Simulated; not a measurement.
# SiCs2F6, PBEsol: a self-consistent calculation at fixed positions

Program: an electronic-structure code (development build), plane waves with its own PAW datasets. The cell is disordered. It was generated, and needn't be a real material.

## Input

Lengths are in Å, energies in eV and positions fractional. Keys for the starting density, mixing and convergence are left out.

```yaml
crystal:
  lattice:
    - [5.865865, 0.593968, 1.317714]
    - [0.182512, 5.163197, -0.249444]
    - [-0.207419, -0.069125, 6.176436]
  atoms:
    - { symbol: Si, position: [0.558174, 0.105256, 0.816074] }
    - { symbol: Cs, position: [0.046643, 0.939323, 0.964899] }
    - { symbol: Cs, position: [0.492371, 0.745266, 0.376965] }
    - { symbol: F, position: [0.822266, 0.247238, 0.581184] }
    - { symbol: F, position: [0.988224, 0.426276, 0.73554] }
    - { symbol: F, position: [0.413553, 0.251749, 0.148419] }
    - { symbol: F, position: [0.388443, 0.476401, 0.785745] }
    - { symbol: F, position: [0.703244, 0.564899, 0.745059] }
    - { symbol: F, position: [0.699004, 0.394745, 0.981127] }
kpoints:
  mp_grid: { grid: [3, 4, 3], shift: [0.0, 0.0, 0.5] }
magnetization:
  spin_polarized: false
scf:
  occupations: { method: fermi_dirac, width: 0.1454 }
  lower_state_search: "off"
hamiltonian:
  pseudopotentials: { kind: paw }
  xc: pbesol
basis:
  ecutwfc: 420
```

## Result

- Free energy: -16588.6492 eV per cell, -1843.1832 eV per atom (its zero depends on the PAW datasets)
- Energy extrapolated to zero smearing: -16588.4361 eV per cell
- Valence electrons: 64
- k-points at the start of the run: 19
- Spin: not polarised

Electrons near each atom are the smooth valence density's integral over a sphere (radii in Å: Si 1.40, Cs 1.40, F 0.96). The spheres may overlap, only waves up to 11 Å⁻¹ are summed, and the values aren't ionic charges.

| Atom | Electrons |
|---|---|
| Si 1 | 2.87 |
| Cs 2 | 6.69 |
| Cs 3 | 6.69 |
| F 4 | 6.62 |
| F 5 | 6.54 |
| F 6 | 6.63 |
| F 7 | 6.60 |
| F 8 | 6.57 |
| F 9 | 6.64 |

Long-wave Fourier components of the smooth valence density, as its integral over the cell times exp(-iG·r), in electrons:

| h k l | d, Å | Re | Im |
|---|---|---|---|
| 0 0 1 | 6.052 | 8.21 | 17.7 |
| 1 0 0 | 5.883 | -8.04 | 9.99 |
| 0 1 0 | 5.115 | -16.1 | -11.7 |
| 1 0 1 | 4.697 | -10.2 | 5.24 |
| 1 1 0 | 4.149 | 9.83 | -8.15 |
| 0 1 -1 | 4.082 | -4.06 | 10.9 |
| 1 0 -1 | 3.862 | 6.50 | -10.7 |
| 0 1 1 | 3.753 | 1.88 | -18.8 |
| 1 -1 0 | 3.624 | 1.06 | -5.66 |
| 1 1 1 | 3.535 | 9.22 | 10.6 |
| 1 -1 1 | 3.389 | 6.10 | -17.5 |
| 1 1 -1 | 3.319 | -3.47 | 3.03 |
| 0 0 2 | 3.026 | -6.79 | -2.64 |
| 2 0 0 | 2.942 | 2.66 | 7.10 |

This state isn't known to be the ground state.
